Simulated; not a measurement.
# Sn2P2O6H2, PBE: a self-consistent calculation at fixed positions

Program: an electronic-structure code (development build), plane waves with its own PAW datasets. The cell is strained, with displaced atoms. It was generated, and needn't be a real material.

## Input

Lengths are in Å, energies in eV and positions fractional. Keys for the starting density, mixing and convergence are left out.

```yaml
crystal:
  lattice:
    - [4.492123, 0.00152, 3.98756]
    - [3.336656, -6.056854, 0.075544]
    - [2.238468, 0.031306, -3.898394]
  atoms:
    - { symbol: Sn, position: [0.743888, 0.283744, 0.837059] }
    - { symbol: Sn, position: [0.015929, 0.760608, 0.561766] }
    - { symbol: P, position: [0.368374, 0.26673, 0.279601] }
    - { symbol: P, position: [0.66605, 0.697185, 0.05405] }
    - { symbol: O, position: [0.586631, 0.173454, 0.163558] }
    - { symbol: O, position: [0.749425, 0.847367, 0.813151] }
    - { symbol: O, position: [0.156929, 0.433717, 0.956343] }
    - { symbol: O, position: [0.579667, 0.564847, 0.902017] }
    - { symbol: O, position: [0.429528, 0.380236, 0.491191] }
    - { symbol: O, position: [0.801499, 0.594492, 0.381775] }
    - { symbol: H, position: [0.268147, 0.137544, 0.409533] }
    - { symbol: H, position: [0.405515, 0.853639, 0.996673] }
kpoints:
  mp_grid: { grid: [4, 3, 4], shift: [0.0, 0.0, 0.0] }
magnetization:
  spin_polarized: false
scf:
  occupations: { method: fermi_dirac }
  lower_state_search: "off"
hamiltonian:
  pseudopotentials: { kind: paw }
  xc: pbe
basis:
  ecutwfc: 420
```

## Result

- Free energy: -16996.0161 eV per cell, -1416.3347 eV per atom (its zero depends on the PAW datasets)
- Energy extrapolated to zero smearing: -16996.0161 eV per cell
- Valence electrons: 76
- k-points at the start of the run: 26
- Spin: not polarised

Electrons near each atom are the smooth valence density's integral over a sphere (radii in Å: Sn 1.40, P 1.39, O 0.95, H 0.66). The spheres may overlap, only waves up to 11 Å⁻¹ are summed, and the values aren't ionic charges.

| Atom | Electrons |
|---|---|
| Sn 1 | 12.65 |
| Sn 2 | 12.12 |
| P 3 | 9.44 |
| P 4 | 9.71 |
| O 5 | 6.00 |
| O 6 | 5.83 |
| O 7 | 5.85 |
| O 8 | 6.10 |
| O 9 | 6.09 |
| O 10 | 6.05 |
| H 11 | 0.82 |
| H 12 | 0.75 |

Long-wave Fourier components of the smooth valence density, as its integral over the cell times exp(-iG·r), in electrons:

| h k l | d, Å | Re | Im |
|---|---|---|---|
| 0 1 0 | 6.073 | -15.3 | -1.13 |
| 1 0 0 | 5.300 | -3.72 | 18.4 |
| 1 1 0 | 5.287 | 0.03 | 16.8 |
| 0 0 1 | 4.157 | 3.18 | 9.53 |
| 0 1 1 | 4.119 | -5.64 | -11.6 |
| 1 0 -1 | 3.928 | -1.33 | 1.84 |
| 1 -1 0 | 3.340 | 4.05 | -13.2 |
| 1 2 0 | 3.330 | 1.44 | -5.87 |
| 1 1 -1 | 3.314 | 0.58 | -19.3 |
| 1 -1 -1 | 3.282 | -1.51 | 18.3 |
| 1 1 1 | 3.223 | 0.97 | -1.15 |
| 0 2 0 | 3.036 | -14.8 | 4.69 |
| 0 1 -1 | 3.001 | 2.29 | -7.36 |
| 0 2 1 | 2.959 | -7.51 | -5.38 |

This state isn't known to be the ground state.
